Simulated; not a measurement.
# ScV2O8K3, PBE: a self-consistent calculation at fixed positions

Program: an electronic-structure code (development build), plane waves with its own PAW datasets. The cell is strained, with displaced atoms. It was generated, and needn't be a real material.

## Input

Lengths are in Å, energies in eV and positions fractional. Keys for the starting density, mixing and convergence are left out.

```yaml
crystal:
  lattice:
    - [5.966112, 0.095964, 0.098995]
    - [-2.899949, 4.989829, 0.088669]
    - [0.128378, 0.206895, 7.753541]
  atoms:
    - { symbol: Sc, position: [0.996114, 0.993668, 0.49703] }
    - { symbol: V, position: [0.665021, 0.326822, 0.739597] }
    - { symbol: V, position: [0.322758, 0.660817, 0.250852] }
    - { symbol: O, position: [0.672036, 0.33245, 0.960142] }
    - { symbol: O, position: [0.326574, 0.666621, 0.033336] }
    - { symbol: O, position: [0.338248, 0.174914, 0.663342] }
    - { symbol: O, position: [0.828842, 0.166094, 0.666883] }
    - { symbol: O, position: [0.834585, 0.662445, 0.666113] }
    - { symbol: O, position: [0.166477, 0.344553, 0.342203] }
    - { symbol: O, position: [0.166386, 0.828401, 0.336416] }
    - { symbol: O, position: [0.658227, 0.835267, 0.324991] }
    - { symbol: K, position: [0.666995, 0.343844, 0.303211] }
    - { symbol: K, position: [0.327583, 0.66288, 0.69526] }
    - { symbol: K, position: [0.999451, 0.009171, 0.990998] }
kpoints:
  mp_grid: { grid: [4, 4, 3], shift: [0.0, 0.5, 0.0] }
magnetization:
  spin_polarized: false
scf:
  occupations: { method: fermi_dirac }
  lower_state_search: "off"
hamiltonian:
  pseudopotentials: { kind: paw }
  xc: pbe
basis:
  ecutwfc: 420
```

## Result

- Free energy: -17129.1773 eV per cell, -1223.5127 eV per atom (its zero depends on the PAW datasets)
- Energy extrapolated to zero smearing: -17129.1773 eV per cell
- Valence electrons: 112
- k-points at the start of the run: 24
- Spin: not polarised

Electrons near each atom are the smooth valence density's integral over a sphere (radii in Å: Sc 1.40, V 1.40, O 0.95, K 1.40). The spheres may overlap, only waves up to 11 Å⁻¹ are summed, and the values aren't ionic charges.

| Atom | Electrons |
|---|---|
| Sc 1 | 9.77 |
| V 2 | 14.25 |
| V 3 | 14.33 |
| O 4 | 5.62 |
| O 5 | 5.65 |
| O 6 | 5.64 |
| O 7 | 5.71 |
| O 8 | 5.71 |
| O 9 | 5.74 |
| O 10 | 5.70 |
| O 11 | 5.62 |
| K 12 | 7.85 |
| K 13 | 7.85 |
| K 14 | 7.79 |

Long-wave Fourier components of the smooth valence density, as its integral over the cell times exp(-iG·r), in electrons:

| h k l | d, Å | Re | Im |
|---|---|---|---|
| 0 0 1 | 7.742 | -14.3 | 0.47 |
| 1 0 0 | 5.200 | -1.50 | -0.28 |
| 1 -1 0 | 5.060 | -3.72 | 0.36 |
| 0 1 0 | 5.030 | -3.34 | -0.25 |
| 1 0 1 | 4.432 | -23.5 | -0.22 |
| 0 1 1 | 4.325 | 11.6 | 1.04 |
| 1 -1 1 | 4.236 | 9.82 | 1.27 |
| 1 -1 -1 | 4.235 | -23.3 | 0.91 |
| 1 0 -1 | 4.210 | 10.3 | 0.09 |
| 0 1 -1 | 4.119 | -23.3 | -0.75 |
| 0 0 2 | 3.871 | -20.6 | 0.08 |
| 1 0 2 | 3.191 | 17.3 | 0.85 |
| 0 1 2 | 3.150 | 19.0 | 0.33 |
| 1 -1 2 | 3.075 | 18.6 | 0.94 |

This state isn't known to be the ground state.
